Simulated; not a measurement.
# W2Cu2Te8, r2SCAN: a self-consistent calculation at fixed positions

Program: an electronic-structure code (development build), plane waves with its own PAW datasets. The cell is a known structure type with other elements put in, then strained and with its atoms displaced. It was generated, and needn't be a real material.

## Input

Lengths are in Å, energies in eV and positions fractional. Keys for the starting density, mixing and convergence are left out.

```yaml
crystal:
  lattice:
    - [6.661397, -0.030591, -0.000869]
    - [0.980739, 8.142178, -0.016822]
    - [-0.288654, -0.175159, 6.884283]
  atoms:
    - { symbol: W, position: [0.007241, 0.173435, 0.232599] }
    - { symbol: W, position: [0.967773, 0.818424, 0.745631] }
    - { symbol: Cu, position: [0.508772, 0.650758, 0.266456] }
    - { symbol: Cu, position: [0.484943, 0.339588, 0.748313] }
    - { symbol: Te, position: [0.253375, 0.379376, 0.41084] }
    - { symbol: Te, position: [0.708794, 0.659578, 0.550416] }
    - { symbol: Te, position: [0.194827, 0.885541, 0.402964] }
    - { symbol: Te, position: [0.814238, 0.133621, 0.568548] }
    - { symbol: Te, position: [0.751982, 0.364395, 0.097344] }
    - { symbol: Te, position: [0.231716, 0.610229, 0.904804] }
    - { symbol: Te, position: [0.794008, 0.896078, 0.086203] }
    - { symbol: Te, position: [0.228005, 0.093467, 0.936338] }
kpoints:
  mp_grid: { grid: [3, 3, 3], shift: [0.0, 0.5, 0.0] }
magnetization:
  spin_polarized: false
scf:
  occupations: { method: fermi_dirac }
  lower_state_search: "off"
hamiltonian:
  pseudopotentials: { kind: paw }
  xc: r2scan
basis:
  ecutwfc: 500
```

## Result

- Free energy: -90011.7595 eV per cell, -7500.9800 eV per atom (its zero depends on the PAW datasets)
- Energy extrapolated to zero smearing: -90011.6430 eV per cell
- Valence electrons: 194
- k-points at the start of the run: 14
- Spin: not polarised

Electrons near each atom are the smooth valence density's integral over a sphere (radii in Å: W 1.40, Cu 1.40, Te 1.40). The spheres may overlap, only waves up to 11 Å⁻¹ are summed, and the values aren't ionic charges.

| Atom | Electrons |
|---|---|
| W 1 | 12.54 |
| W 2 | 12.25 |
| Cu 3 | 18.37 |
| Cu 4 | 18.12 |
| Te 5 | 14.04 |
| Te 6 | 14.18 |
| Te 7 | 14.04 |
| Te 8 | 14.07 |
| Te 9 | 14.25 |
| Te 10 | 14.11 |
| Te 11 | 14.06 |
| Te 12 | 14.09 |

Long-wave Fourier components of the smooth valence density, as its integral over the cell times exp(-iG·r), in electrons:

| h k l | d, Å | Re | Im |
|---|---|---|---|
| 0 1 0 | 8.143 | -4.02 | -0.23 |
| 0 0 1 | 6.884 | -2.54 | -7.08 |
| 1 0 0 | 6.612 | 2.25 | 0.05 |
| 1 1 0 | 5.446 | 37.0 | 2.15 |
| 0 1 -1 | 5.330 | -1.99 | -4.10 |
| 0 1 1 | 5.187 | 9.86 | -5.35 |
| 1 -1 0 | 4.869 | 43.3 | 3.94 |
| 1 0 -1 | 4.863 | 0.81 | -1.24 |
| 1 0 1 | 4.680 | 7.13 | -4.85 |
| 1 1 -1 | 4.379 | 44.3 | 7.56 |
| 1 1 1 | 4.170 | -45.0 | -0.58 |
| 0 2 0 | 4.072 | -19.8 | 0.24 |
| 1 -1 -1 | 3.998 | -43.4 | -4.61 |
| 1 -1 1 | 3.953 | 24.6 | -7.17 |

This state isn't known to be the ground state.
